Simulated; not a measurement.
# As2Ca2Au2, r2SCAN: a self-consistent calculation at fixed positions

Program: an electronic-structure code (development build), plane waves with its own PAW datasets. The cell is a known structure type with other elements put in, at an estimated volume. It was generated, and needn't be a real material.

## Input

Lengths are in Å, energies in eV and positions fractional. Keys for the starting density, mixing and convergence are left out.

```yaml
crystal:
  lattice:
    - [3.940484, 0.0, 0.0]
    - [0.0, 3.940484, 0.0]
    - [0.0, 0.0, 8.287593]
  atoms:
    - { symbol: As, position: [0.0, 0.0, 0.0] }
    - { symbol: As, position: [0.5, 0.5, 0.0] }
    - { symbol: Ca, position: [0.5, 0.0, 0.64] }
    - { symbol: Ca, position: [0.0, 0.5, 0.36] }
    - { symbol: Au, position: [0.5, 0.0, 0.25] }
    - { symbol: Au, position: [0.0, 0.5, 0.75] }
kpoints:
  mp_grid: { grid: [5, 5, 2], shift: [0.0, 0.0, 0.5] }
magnetization:
  spin_polarized: false
scf:
  occupations: { method: fermi_dirac }
  lower_state_search: "off"
hamiltonian:
  pseudopotentials: { kind: paw }
  xc: r2scan
basis:
  ecutwfc: 500
```

## Result

- Free energy: -39702.5179 eV per cell, -6617.0863 eV per atom (its zero depends on the PAW datasets)
- Energy extrapolated to zero smearing: -39702.4889 eV per cell
- Valence electrons: 88
- k-points at the start of the run: 6
- Spin: not polarised

Electrons near each atom are the smooth valence density's integral over a sphere (radii in Å: As 1.40, Ca 1.40, Au 1.40). The spheres may overlap, only waves up to 11 Å⁻¹ are summed, and the values aren't ionic charges.

| Atom | Electrons |
|---|---|
| As 1 | 13.99 |
| As 2 | 13.99 |
| Ca 3 | 8.47 |
| Ca 4 | 8.47 |
| Au 5 | 17.97 |
| Au 6 | 17.97 |

Long-wave Fourier components of the smooth valence density, as the integral over the cell of the density times exp(-iG·r), in electrons:

| h k l | d, Å | Re | Im |
|---|---|---|---|
| 0 0 1 | 8.288 | 16.7 | 0.00 |
| 0 0 2 | 4.144 | -8.13 | 0.00 |
| 0 1 1 | 3.559 | 0.00 | -17.1 |
| 0 1 -1 | 3.559 | 0.00 | 17.1 |
| 1 0 1 | 3.559 | 0.00 | 17.1 |
| 1 0 -1 | 3.559 | 0.00 | -17.1 |
| 0 1 2 | 2.856 | 0.00 | -10.3 |
| 0 1 -2 | 2.856 | 0.00 | 10.3 |
| 1 0 2 | 2.856 | 0.00 | 10.3 |
| 1 0 -2 | 2.856 | 0.00 | -10.3 |
| 1 1 0 | 2.786 | -13.3 | 0.00 |
| 1 -1 0 | 2.786 | -13.3 | 0.00 |
| 0 0 3 | 2.763 | 28.5 | 0.00 |
| 1 1 1 | 2.641 | 24.9 | 0.00 |

This state isn't known to be the ground state.
